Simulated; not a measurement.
# Nb2NiCuS4, PBE: a self-consistent calculation at fixed positions

Program: an electronic-structure code (development build), plane waves with its own PAW datasets. The cell is a known structure type with other elements put in, then strained and with its atoms displaced. It was generated, and needn't be a real material.

## Input

Lengths are in Å, energies in eV and positions fractional. Keys for the starting density, mixing and convergence are left out.

```yaml
crystal:
  lattice:
    - [0.097575, 5.421246, 0.013554]
    - [5.368172, 0.097575, 0.052282]
    - [2.681264, 2.746031, -5.047965]
  atoms:
    - { symbol: Nb, position: [0.756207, 0.250732, 0.493965] }
    - { symbol: Nb, position: [0.256576, 0.734502, 0.502855] }
    - { symbol: Ni, position: [0.017178, 0.001391, 0.985958] }
    - { symbol: Cu, position: [0.505087, 0.498698, 0.008332] }
    - { symbol: S, position: [0.627021, 0.631122, 0.239684] }
    - { symbol: S, position: [0.369174, 0.89129, 0.738527] }
    - { symbol: S, position: [0.101301, 0.110201, 0.255519] }
    - { symbol: S, position: [0.873734, 0.391482, 0.746408] }
kpoints:
  mp_grid: { grid: [4, 4, 4], shift: [0.5, 0.5, 0.5] }
magnetization:
  spin_polarized: false
scf:
  occupations: { method: fermi_dirac }
  lower_state_search: "off"
hamiltonian:
  pseudopotentials: { kind: paw }
  xc: pbe
basis:
  ecutwfc: 420
```

## Result

- Free energy: -25180.5677 eV per cell, -3147.5710 eV per atom (its zero depends on the PAW datasets)
- Energy extrapolated to zero smearing: -25180.4573 eV per cell
- Valence electrons: 87
- k-points at the start of the run: 32
- Spin: not polarised

Electrons near each atom are the smooth valence density's integral over a sphere (radii in Å: Nb 1.40, Ni 1.38, Cu 1.40, S 1.32). The spheres may overlap, only waves up to 11 Å⁻¹ are summed, and the values aren't ionic charges.

| Atom | Electrons |
|---|---|
| Nb 1 | 11.80 |
| Nb 2 | 11.81 |
| Ni 3 | 17.83 |
| Cu 4 | 18.71 |
| S 5 | 5.80 |
| S 6 | 5.77 |
| S 7 | 5.77 |
| S 8 | 5.73 |

Long-wave Fourier components of the smooth valence density, as its integral over the cell times exp(-iG·r), in electrons:

| h k l | d, Å | Re | Im |
|---|---|---|---|
| 0 0 1 | 5.080 | 12.7 | 0.34 |
| 1 0 0 | 4.790 | -0.49 | -0.74 |
| 0 1 0 | 4.783 | -1.54 | 0.10 |
| 1 0 1 | 4.772 | 0.12 | 1.17 |
| 0 1 1 | 4.706 | -0.60 | 1.79 |
| 1 1 1 | 3.883 | 13.9 | -3.01 |
| 1 -1 0 | 3.745 | 14.1 | -1.27 |
| 1 1 0 | 3.112 | 42.7 | -13.0 |
| 1 1 2 | 3.059 | 41.4 | 10.2 |
| 1 -1 1 | 3.030 | 43.1 | -13.2 |
| 1 -1 -1 | 2.999 | 40.8 | 6.80 |
| 0 1 -1 | 2.890 | -0.44 | -1.80 |
| 1 0 -1 | 2.878 | -1.99 | -2.43 |
| 1 0 2 | 2.866 | -1.76 | 3.12 |

This state isn't known to be the ground state.
